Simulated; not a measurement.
# O3PbTi, LDA with spin-orbit coupling: a self-consistent calculation at fixed positions

Program: an electronic-structure code (development build), plane waves with its own PAW datasets. The cell is strained, with displaced atoms. It was generated, and needn't be a real material.

## Input

Lengths are in Å, energies in eV and positions fractional. Keys for the starting density, mixing and convergence are left out.

```yaml
crystal:
  lattice:
    - [4.03600281, -0.05934858, -0.05943598]
    - [-0.05934858, 3.91130109, -0.01158248]
    - [-0.06295138, -0.01226753, 4.20031992]
  atoms:
    - { symbol: O, position: [0.49448345, 0.00144749, 0.60710337] }
    - { symbol: O, position: [0.00359774, 0.50814812, 0.60333402] }
    - { symbol: O, position: [0.5142195, 0.51070237, 0.13660097] }
    - { symbol: Pb, position: [0.98791452, 0.97548849, 0.001217] }
    - { symbol: Ti, position: [0.50225158, 0.50316912, 0.5171987] }
kpoints:
  mp_grid: { grid: [5, 5, 4], shift: [0.5, 0.0, 0.0] }
magnetization:
  noncollinear: true
  spin_orbit: true
scf:
  occupations: { method: fermi_dirac, width: 0.0921 }
hamiltonian:
  pseudopotentials: { kind: paw_fr }
  xc: lda
basis:
  ecutwfc: 420
```

## Result

- Free energy: -15758.7876 eV per cell, -3151.7575 eV per atom (its zero depends on the PAW datasets)
- Energy extrapolated to zero smearing: -15758.7876 eV per cell
- Valence electrons: 44
- k-points at the start of the run: 51
- Spin: spinor wavefunctions, with every site's spin moment under 0.01 μB

Electrons near each atom are the smooth valence density's integral over a sphere (radii in Å: O 0.95, Pb 1.40, Ti 1.40). The spheres may overlap, only waves up to 11 Å⁻¹ are summed, and the values aren't ionic charges.

| Atom | Electrons |
|---|---|
| O 1 | 5.64 |
| O 2 | 5.61 |
| O 3 | 5.79 |
| Pb 4 | 11.82 |
| Ti 5 | 12.50 |

Long-wave Fourier components of the smooth valence density, as the integral over the cell of the density times exp(-iG·r), in electrons:

| h k l | d, Å | Re | Im |
|---|---|---|---|
| 0 0 1 | 4.199 | -4.00 | 3.33 |
| 1 0 0 | 4.033 | -4.34 | 1.00 |
| 0 1 0 | 3.910 | -4.41 | 2.14 |
| 1 0 -1 | 2.953 | 11.0 | -1.54 |
| 0 1 -1 | 2.871 | 11.1 | -1.59 |
| 1 0 1 | 2.866 | 11.6 | 3.25 |
| 0 1 1 | 2.852 | 11.2 | 3.52 |
| 1 -1 0 | 2.850 | 9.58 | -0.91 |
| 1 1 0 | 2.766 | 9.11 | 0.85 |
| 1 -1 -1 | 2.376 | 7.95 | 6.52 |
| 1 -1 1 | 2.341 | 7.97 | -7.02 |
| 1 1 -1 | 2.337 | 8.20 | 7.61 |
| 1 1 1 | 2.284 | 6.94 | -5.60 |
| 0 0 2 | 2.099 | 10.6 | -10.6 |

This state isn't known to be the ground state.
